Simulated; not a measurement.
# Re4Si4, r2SCAN: a self-consistent calculation at fixed positions

Program: an electronic-structure code (development build), plane waves with its own PAW datasets. The cell is strained, with displaced atoms. It was generated, and needn't be a real material.

## Input

Lengths are in Å, energies in eV and positions fractional. Keys for the starting density, mixing and convergence are left out.

```yaml
crystal:
  lattice:
    - [4.722575, -0.070077, 0.010836]
    - [-0.070077, 5.038445, 0.063019]
    - [0.010836, 0.063019, 4.750714]
  atoms:
    - { symbol: Re, position: [0.149463, 0.130874, 0.156837] }
    - { symbol: Re, position: [0.388224, 0.861748, 0.606681] }
    - { symbol: Re, position: [0.658226, 0.305964, 0.787458] }
    - { symbol: Re, position: [0.883169, 0.633331, 0.402722] }
    - { symbol: Si, position: [0.834309, 0.835066, 0.848235] }
    - { symbol: Si, position: [0.655824, 0.171152, 0.33468] }
    - { symbol: Si, position: [0.328665, 0.662333, 0.210889] }
    - { symbol: Si, position: [0.182416, 0.35455, 0.70089] }
kpoints:
  mp_grid: { grid: [4, 4, 4], shift: [0.0, 0.5, 0.5] }
magnetization:
  spin_polarized: false
scf:
  occupations: { method: gaussian, width: 0.0906 }
  lower_state_search: "off"
hamiltonian:
  pseudopotentials: { kind: paw }
  xc: r2scan
basis:
  ecutwfc: 500
```

## Result

- Free energy: -46077.9623 eV per cell, -5759.7453 eV per atom (its zero depends on the PAW datasets)
- Energy extrapolated to zero smearing: -46077.9509 eV per cell
- Valence electrons: 76
- k-points at the start of the run: 32
- Spin: not polarised

Electrons near each atom are the smooth valence density's integral over a sphere (radii in Å: Re 1.40, Si 1.40). The spheres may overlap, only waves up to 11 Å⁻¹ are summed, and the values aren't ionic charges.

| Atom | Electrons |
|---|---|
| Re 1 | 13.90 |
| Re 2 | 14.19 |
| Re 3 | 14.14 |
| Re 4 | 14.10 |
| Si 5 | 3.87 |
| Si 6 | 4.24 |
| Si 7 | 4.16 |
| Si 8 | 4.09 |

Long-wave Fourier components of the smooth valence density, as the integral over the cell of the density times exp(-iG·r), in electrons:

| h k l | d, Å | Re | Im |
|---|---|---|---|
| 0 1 0 | 5.036 | 3.42 | -1.90 |
| 0 0 1 | 4.750 | -9.62 | 2.02 |
| 1 0 0 | 4.721 | 0.01 | 0.42 |
| 0 1 1 | 3.501 | 6.14 | -16.7 |
| 1 -1 0 | 3.495 | -5.82 | -14.2 |
| 0 1 -1 | 3.411 | 0.72 | -14.0 |
| 1 1 0 | 3.396 | -1.97 | -12.4 |
| 1 0 1 | 3.357 | -4.29 | -17.9 |
| 1 0 -1 | 3.340 | 8.81 | 12.7 |
| 1 -1 -1 | 2.834 | 10.1 | 16.6 |
| 1 -1 1 | 2.796 | 9.81 | -9.75 |
| 1 1 1 | 2.790 | 4.25 | 12.0 |
| 1 1 -1 | 2.735 | 9.68 | -8.75 |
| 0 2 0 | 2.518 | -8.44 | -2.29 |

This state isn't known to be the ground state.
